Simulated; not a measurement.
# Pr4Au2P4Br2, r2SCAN: a self-consistent calculation at fixed positions

Program: an electronic-structure code (development build), plane waves with its own PAW datasets. The cell is a known structure type with other elements put in, at an estimated volume. It was generated, and needn't be a real material.

## Input

Lengths are in Å, energies in eV and positions fractional. Keys for the starting density, mixing and convergence are left out.

```yaml
crystal:
  lattice:
    - [0.0, 4.427329, 0.0]
    - [7.872995, -2.213665, 0.0]
    - [-1.067158, 2.213665, -7.862407]
  atoms:
    - { symbol: Pr, position: [0.13209, 0.95247, 0.68829] }
    - { symbol: Pr, position: [0.86791, 0.04753, 0.31171] }
    - { symbol: Pr, position: [0.17322, 0.61468, 0.26824] }
    - { symbol: Pr, position: [0.82678, 0.38532, 0.73176] }
    - { symbol: Au, position: [0.4117, 0.69816, 0.87476] }
    - { symbol: Au, position: [0.5883, 0.30184, 0.12524] }
    - { symbol: P, position: [0.1487, 0.2689, 0.9715] }
    - { symbol: P, position: [0.8513, 0.7311, 0.0285] }
    - { symbol: P, position: [0.5495, 0.646, 0.547] }
    - { symbol: P, position: [0.4505, 0.354, 0.453] }
    - { symbol: Br, position: [0.277, 0.9241, 0.3701] }
    - { symbol: Br, position: [0.723, 0.0759, 0.6299] }
kpoints:
  mp_grid: { grid: [4, 3, 3], shift: [0.0, 0.0, 0.5] }
magnetization:
  spin_polarized: false
scf:
  occupations: { method: fermi_dirac }
  lower_state_search: standard
hamiltonian:
  pseudopotentials: { kind: paw }
  xc: r2scan
basis:
  ecutwfc: 500
```

## Result

- Free energy: -62746.5663 eV per cell, -5228.8805 eV per atom (its zero depends on the PAW datasets)
- Energy extrapolated to zero smearing: -62745.9770 eV per cell
- Valence electrons: 124
- k-points at the start of the run: 19
- Spin: not polarised

Electrons near each atom are the smooth valence density's integral over a sphere (radii in Å: Pr 1.40, Au 1.40, P 1.39, Br 1.40). The spheres may overlap, only waves up to 11 Å⁻¹ are summed, and the values aren't ionic charges.

| Atom | Electrons |
|---|---|
| Pr 1 | 10.78 |
| Pr 2 | 10.78 |
| Pr 3 | 10.49 |
| Pr 4 | 10.49 |
| Au 5 | 17.91 |
| Au 6 | 17.91 |
| P 7 | 4.48 |
| P 8 | 4.48 |
| P 9 | 4.50 |
| P 10 | 4.50 |
| Br 11 | 6.88 |
| Br 12 | 6.88 |

Long-wave Fourier components of the smooth valence density, as its integral over the cell times exp(-iG·r), in electrons:

| h k l | d, Å | Re | Im |
|---|---|---|---|
| 0 0 1 | 7.862 | 5.75 | 0.00 |
| 0 1 0 | 7.801 | -2.10 | 0.00 |
| 0 1 -1 | 5.953 | -5.02 | 0.00 |
| 0 1 1 | 5.199 | -26.5 | 0.00 |
| 1 0 0 | 4.150 | -10.1 | 0.00 |
| 1 -1 1 | 4.150 | -10.1 | 0.00 |
| 1 0 1 | 4.074 | -10.6 | 0.00 |
| 1 -1 0 | 4.074 | -10.6 | 0.00 |
| 0 0 2 | 3.931 | -16.2 | 0.00 |
| 0 2 0 | 3.901 | -10.2 | 0.00 |
| 0 1 -2 | 3.717 | 21.8 | 0.00 |
| 0 2 -1 | 3.698 | -22.7 | 0.00 |
| 1 0 -1 | 3.366 | -14.6 | 0.00 |
| 1 -1 2 | 3.366 | -14.6 | 0.00 |

This state isn't known to be the ground state.
